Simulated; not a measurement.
# TmInNi4, PBE: a self-consistent calculation at fixed positions

Program: an electronic-structure code (development build), plane waves with its own PAW datasets. The cell is strained, with displaced atoms. It was generated, and needn't be a real material.

## Input

Lengths are in Å, energies in eV and positions fractional. Keys for the starting density, mixing and convergence are left out.

```yaml
crystal:
  lattice:
    - [-0.020951, 3.555029, 3.610659]
    - [3.612361, 0.041594, 3.548114]
    - [3.605702, 3.485826, 0.048253]
  atoms:
    - { symbol: Tm, position: [0.732674, 0.765144, 0.746734] }
    - { symbol: In, position: [0.026924, 0.974933, 0.005547] }
    - { symbol: Ni, position: [0.388194, 0.37889, 0.381985] }
    - { symbol: Ni, position: [0.886242, 0.387456, 0.347546] }
    - { symbol: Ni, position: [0.354229, 0.404229, 0.859998] }
    - { symbol: Ni, position: [0.347042, 0.888053, 0.362846] }
kpoints:
  mp_grid: { grid: [4, 5, 5], shift: [0.0, 0.5, 0.5] }
magnetization:
  spin_polarized: false
scf:
  occupations: { method: fermi_dirac }
  lower_state_search: "off"
hamiltonian:
  pseudopotentials: { kind: paw }
  xc: pbe
basis:
  ecutwfc: 420
```

## Result

- Free energy: -41869.7556 eV per cell, -6978.2926 eV per atom (its zero depends on the PAW datasets)
- Energy extrapolated to zero smearing: -41869.4880 eV per cell
- Valence electrons: 108
- k-points at the start of the run: 51
- Spin: not polarised

Electrons near each atom are the smooth valence density's integral over a sphere (radii in Å: Tm 1.40, In 1.40, Ni 1.38). The spheres may overlap, only waves up to 11 Å⁻¹ are summed, and the values aren't ionic charges.

| Atom | Electrons |
|---|---|
| Tm 1 | 20.98 |
| In 2 | 11.56 |
| Ni 3 | 17.72 |
| Ni 4 | 17.70 |
| Ni 5 | 17.73 |
| Ni 6 | 17.75 |

Long-wave Fourier components of the smooth valence density, as its integral over the cell times exp(-iG·r), in electrons:

| h k l | d, Å | Re | Im |
|---|---|---|---|
| 1 0 0 | 4.167 | -11.0 | -8.03 |
| 1 1 1 | 4.135 | -15.9 | -1.28 |
| 0 1 0 | 4.069 | -12.7 | 0.38 |
| 0 0 1 | 4.058 | -11.3 | -4.79 |
| 0 1 1 | 3.619 | -10.4 | 2.33 |
| 1 1 0 | 3.554 | -7.04 | -0.22 |
| 1 0 1 | 3.498 | -5.64 | -4.07 |
| 1 0 -1 | 2.541 | 20.7 | 3.69 |
| 2 1 1 | 2.533 | 19.6 | 10.5 |
| 1 2 1 | 2.531 | 20.5 | -1.52 |
| 1 -1 0 | 2.525 | 19.6 | 0.67 |
| 1 1 2 | 2.506 | 20.0 | 6.41 |
| 0 1 -1 | 2.455 | 20.0 | 2.06 |
| 1 -1 -1 | 2.186 | 24.8 | -27.4 |

This state isn't known to be the ground state.
